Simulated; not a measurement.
# ScAg, a composed functional: a self-consistent calculation at fixed positions

Program: an electronic-structure code (development build), plane waves with its own PAW datasets. The cell is a known structure type with other elements put in, at an estimated volume. It was generated, and needn't be a real material.

## Input

Lengths are in Å, energies in eV and positions fractional. Keys for the starting density, mixing and convergence are left out.

```yaml
crystal:
  lattice:
    - [3.525628, 0.0, 0.0]
    - [0.0, 3.525628, 0.0]
    - [0.0, 0.0, 3.525628]
  atoms:
    - { symbol: Sc, position: [0.5, 0.5, 0.5] }
    - { symbol: Ag, position: [0.0, 0.0, 0.0] }
kpoints:
  mp_grid: { grid: [5, 5, 5], shift: [0.0, 0.0, 0.0] }
magnetization:
  spin_polarized: false
scf:
  occupations: { method: gaussian, width: 0.0398 }
  lower_state_search: "off"
hamiltonian:
  pseudopotentials: { kind: paw }
  xc: { exchange: { rpw86: 0.84, slater: 0.16 }, correlation: lyp }
basis:
  ecutwfc: 420
```

## Result

- Free energy: -9739.5570 eV per cell, -4869.7785 eV per atom (its zero depends on the PAW datasets)
- Energy extrapolated to zero smearing: -9739.5554 eV per cell
- Valence electrons: 30
- k-points at the start of the run: 10
- Spin: not polarised

Electrons near each atom are the smooth valence density's integral over a sphere (radii in Å: Sc 1.40, Ag 1.40). The spheres may overlap, only waves up to 11 Å⁻¹ are summed, and the values aren't ionic charges.

| Atom | Electrons |
|---|---|
| Sc 1 | 9.39 |
| Ag 2 | 18.11 |

Long-wave Fourier components of the smooth valence density, as its integral over the cell times exp(-iG·r), in electrons:

| h k l | d, Å | Re | Im |
|---|---|---|---|
| 0 0 1 | 3.526 | 6.94 | 0.00 |
| 0 1 0 | 3.526 | 6.94 | 0.00 |
| 1 0 0 | 3.526 | 6.94 | 0.00 |
| 0 1 1 | 2.493 | 16.0 | 0.00 |
| 0 1 -1 | 2.493 | 16.0 | 0.00 |
| 1 0 1 | 2.493 | 16.0 | 0.00 |
| 1 0 -1 | 2.493 | 16.0 | 0.00 |
| 1 1 0 | 2.493 | 16.0 | 0.00 |
| 1 -1 0 | 2.493 | 16.0 | 0.00 |
| 1 1 1 | 2.035 | 4.21 | 0.00 |
| 1 1 -1 | 2.035 | 4.21 | 0.00 |
| 1 -1 1 | 2.035 | 4.21 | 0.00 |
| 1 -1 -1 | 2.035 | 4.21 | 0.00 |
| 0 0 2 | 1.763 | 10.2 | 0.00 |

This state isn't known to be the ground state.
